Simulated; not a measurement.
# Pd2LaAl3, a composed functional: a self-consistent calculation at fixed positions

Program: an electronic-structure code (development build), plane waves with its own PAW datasets. The cell is strained, with displaced atoms. It was generated, and needn't be a real material.

## Input

Lengths are in Å, energies in eV and positions fractional. Keys for the starting density, mixing and convergence are left out.

```yaml
crystal:
  lattice:
    - [5.443049, 0.007458, -0.013544]
    - [-2.715065, 4.723032, 0.01434]
    - [-0.010393, 0.006706, 4.189053]
  atoms:
    - { symbol: Pd, position: [0.330232, 0.693086, 0.021838], spin: 1.0 }
    - { symbol: Pd, position: [0.66341, 0.327089, 0.938028], spin: 1.0 }
    - { symbol: La, position: [0.023389, 0.066615, 0.001088] }
    - { symbol: Al, position: [0.493641, 0.984796, 0.472877] }
    - { symbol: Al, position: [0.44965, 0.479463, 0.504585] }
    - { symbol: Al, position: [0.937035, 0.449716, 0.465046] }
kpoints:
  mp_grid: { grid: [2, 2, 3], shift: [0, 0, 0] }
magnetization:
  spin_polarized: true
scf:
  occupations: { method: fermi_dirac, width: 0.0897 }
hamiltonian:
  pseudopotentials: { kind: paw }
  xc: { exchange: pbe, correlation: pbe, exx: { coeff: 0.129 } }
basis:
  ecutwfc: 420
```

## Result

The hybrid ran on the mesh above. Its free energy and density were then corrected to a 4×4×4 mesh, by adding the change that a PBE run showed between the two meshes.

- Free energy: -21816.9560 eV per cell, -3636.1593 eV per atom (its zero depends on the PAW datasets)
- Valence electrons: 56
- k-points at the start of the run: 8
- Spin: collinear, with every site's spin moment under 0.01 μB

Electrons near each atom are the smooth valence density's integral over a sphere (radii in Å: Pd 1.40, La 1.40, Al 1.40). The spheres may overlap, only waves up to 11 Å⁻¹ are summed, and the values aren't ionic charges.

| Atom | Electrons |
|---|---|
| Pd 1 | 17.55 |
| Pd 2 | 17.61 |
| La 3 | 8.28 |
| Al 4 | 2.46 |
| Al 5 | 2.33 |
| Al 6 | 2.45 |

Long-wave Fourier components of the smooth valence density, as the integral over the cell of the density times exp(-iG·r), in electrons:

| h k l | d, Å | Re | Im |
|---|---|---|---|
| 0 1 0 | 4.727 | -7.30 | -2.70 |
| 1 0 0 | 4.723 | -9.66 | -1.27 |
| 1 -1 0 | 4.711 | -12.3 | 0.73 |
| 0 0 1 | 4.189 | 29.8 | 2.95 |
| 0 1 1 | 3.140 | 0.70 | -1.71 |
| 1 -1 -1 | 3.140 | -14.1 | 1.58 |
| 1 0 -1 | 3.138 | -1.32 | 0.07 |
| 0 1 -1 | 3.130 | -10.5 | 1.47 |
| 1 0 1 | 3.130 | -12.1 | -3.20 |
| 1 -1 1 | 3.121 | -3.60 | -0.52 |
| 1 1 0 | 2.730 | 23.9 | -2.85 |
| 1 -2 0 | 2.724 | 22.9 | 5.09 |
| 2 -1 0 | 2.721 | 24.2 | 2.25 |
| 0 2 0 | 2.363 | -10.6 | -0.18 |

This state isn't known to be the ground state.
